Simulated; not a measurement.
# Yb2Co4, r2SCAN: a self-consistent calculation at fixed positions

Program: an electronic-structure code (development build), plane waves with its own PAW datasets. The cell is strained, with displaced atoms. It was generated, and needn't be a real material.

## Input

Lengths are in Å, energies in eV and positions fractional. Keys for the starting density, mixing and convergence are left out.

```yaml
crystal:
  lattice:
    - [-0.167365, 3.597163, 3.725389]
    - [3.565585, -0.058334, 3.616358]
    - [3.562269, 3.484816, -0.055018]
  atoms:
    - { symbol: Yb, position: [0.000334, 0.077016, 0.949164], spin: 1.0 }
    - { symbol: Yb, position: [0.25926, 0.227659, 0.276527], spin: -1.0 }
    - { symbol: Co, position: [0.662683, 0.604517, 0.669291], spin: 3.0 }
    - { symbol: Co, position: [0.152978, 0.604039, 0.635397], spin: -3.0 }
    - { symbol: Co, position: [0.683108, 0.620215, 0.167142], spin: 3.0 }
    - { symbol: Co, position: [0.660365, 0.040273, 0.589655], spin: -3.0 }
kpoints:
  mp_grid: { grid: [4, 4, 4], shift: [0.0, 0.0, 0.0] }
magnetization:
  spin_polarized: true
scf:
  occupations: { method: fermi_dirac, width: 0.1139 }
hamiltonian:
  pseudopotentials: { kind: paw }
  xc: r2scan
basis:
  ecutwfc: 500
```

## Result

- Free energy: -48136.5658 eV per cell, -8022.7610 eV per atom (its zero depends on the PAW datasets)
- Energy extrapolated to zero smearing: -48136.3888 eV per cell
- Valence electrons: 116
- k-points at the start of the run: 36
- Spin: collinear
- Total spin moment of the cell: about -5.8 μB

Electrons near each atom are the smooth valence density's integral over a sphere (radii in Å: Yb 1.40, Co 1.39). The spheres may overlap, only waves up to 11 Å⁻¹ are summed, and the values aren't ionic charges. The spin moments are the program's own, from other spheres that don't overlap.

| Atom | Electrons | Spin moment, μB |
|---|---|---|
| Yb 1 | 22.29 | -0.21 |
| Yb 2 | 22.23 | -0.16 |
| Co 3 | 17.04 | -1.58 |
| Co 4 | 16.62 | -1.62 |
| Co 5 | 16.56 | -1.76 |
| Co 6 | 16.90 | -1.63 |

Long-wave Fourier components of the smooth valence density, as the integral over the cell of the density times exp(-iG·r), in electrons:

| h k l | d, Å | Re | Im |
|---|---|---|---|
| 1 0 0 | 4.349 | 5.46 | 6.57 |
| 0 1 0 | 4.183 | 0.33 | -4.24 |
| 0 0 1 | 4.171 | -6.46 | 5.71 |
| 1 1 1 | 4.091 | 4.86 | -4.05 |
| 1 1 0 | 3.695 | -11.7 | -9.90 |
| 0 1 1 | 3.642 | -7.62 | -6.45 |
| 1 0 1 | 3.567 | 4.15 | 8.40 |
| 1 0 -1 | 2.653 | 28.4 | -5.27 |
| 1 -1 0 | 2.610 | 30.0 | 6.87 |
| 2 1 1 | 2.584 | 26.5 | -0.56 |
| 0 1 -1 | 2.550 | 24.1 | -6.21 |
| 1 2 1 | 2.538 | 30.8 | -21.0 |
| 1 1 2 | 2.491 | 31.4 | 19.9 |
| 2 1 0 | 2.264 | 33.7 | 10.1 |

This state isn't known to be the ground state.
